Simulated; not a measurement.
# BrNC7H4, BLYP: a self-consistent calculation at fixed positions

Program: an electronic-structure code (development build), plane waves with its own PAW datasets. The cell is strained, with displaced atoms. It was generated, and needn't be a real material.

## Input

Lengths are in Å, energies in eV and positions fractional. Keys for the starting density, mixing and convergence are left out.

```yaml
crystal:
  lattice:
    - [4.827188, 4.310881, -0.07603]
    - [4.867258, -4.355281, 0.034196]
    - [0.10651, 0.051938, -4.081782]
  atoms:
    - { symbol: Br, position: [0.09394, 0.10462, 0.574996] }
    - { symbol: "N", position: [0.421034, 0.421193, 0.777476] }
    - { symbol: C, position: [0.669052, 0.656387, 0.072896] }
    - { symbol: C, position: [0.578321, 0.876052, 0.139383] }
    - { symbol: C, position: [0.870548, 0.596146, 0.14312] }
    - { symbol: H, position: [0.45878, 0.92908, 0.067578] }
    - { symbol: H, position: [0.916698, 0.449146, 0.061893] }
    - { symbol: C, position: [0.713246, 0.00624, 0.293744] }
    - { symbol: C, position: [0.004772, 0.720242, 0.304366] }
    - { symbol: H, position: [0.66017, 0.163664, 0.362341] }
    - { symbol: H, position: [0.163445, 0.663283, 0.361536] }
    - { symbol: C, position: [0.920095, 0.916565, 0.379341] }
    - { symbol: C, position: [0.52164, 0.53849, 0.911044] }
kpoints:
  mp_grid: { grid: [3, 3, 5], shift: [0.5, 0.5, 0.0] }
magnetization:
  spin_polarized: false
scf:
  occupations: { method: fermi_dirac }
  lower_state_search: "off"
hamiltonian:
  pseudopotentials: { kind: paw }
  xc: blyp
basis:
  ecutwfc: 420
```

## Result

- Free energy: -5003.4752 eV per cell, -384.8827 eV per atom (its zero depends on the PAW datasets)
- Energy extrapolated to zero smearing: -5003.4752 eV per cell
- Valence electrons: 44
- k-points at the start of the run: 23
- Spin: not polarised

Electrons near each atom are the smooth valence density's integral over a sphere (radii in Å: Br 1.40, N 1.02, C 1.06, H 0.66). The spheres may overlap, only waves up to 11 Å⁻¹ are summed, and the values aren't ionic charges.

| Atom | Electrons |
|---|---|
| Br 1 | 6.15 |
| N 2 | 5.13 |
| C 3 | 4.64 |
| C 4 | 4.64 |
| C 5 | 4.74 |
| H 6 | 1.21 |
| H 7 | 0.96 |
| C 8 | 4.49 |
| C 9 | 4.67 |
| H 10 | 0.88 |
| H 11 | 0.87 |
| C 12 | 4.43 |
| C 13 | 4.70 |

Long-wave Fourier components of the smooth valence density, as its integral over the cell times exp(-iG·r), in electrons:

| h k l | d, Å | Re | Im |
|---|---|---|---|
| 0 1 0 | 6.491 | 0.67 | 7.68 |
| 1 0 0 | 6.427 | 0.57 | 7.55 |
| 1 1 0 | 4.845 | -0.85 | 2.77 |
| 1 -1 0 | 4.332 | 11.7 | 0.14 |
| 0 0 1 | 4.080 | 2.16 | -7.79 |
| 1 0 1 | 3.508 | 0.04 | -1.28 |
| 0 1 1 | 3.456 | 0.49 | -1.46 |
| 0 1 -1 | 3.452 | -17.9 | 10.5 |
| 1 0 -1 | 3.385 | -18.0 | 9.91 |
| 0 2 0 | 3.245 | 6.66 | -2.58 |
| 2 0 0 | 3.213 | 7.31 | -1.77 |
| 1 1 1 | 3.169 | -1.08 | 2.86 |
| 1 1 -1 | 3.075 | -7.80 | -12.2 |
| 1 2 0 | 3.036 | -2.24 | -3.79 |

This state isn't known to be the ground state.
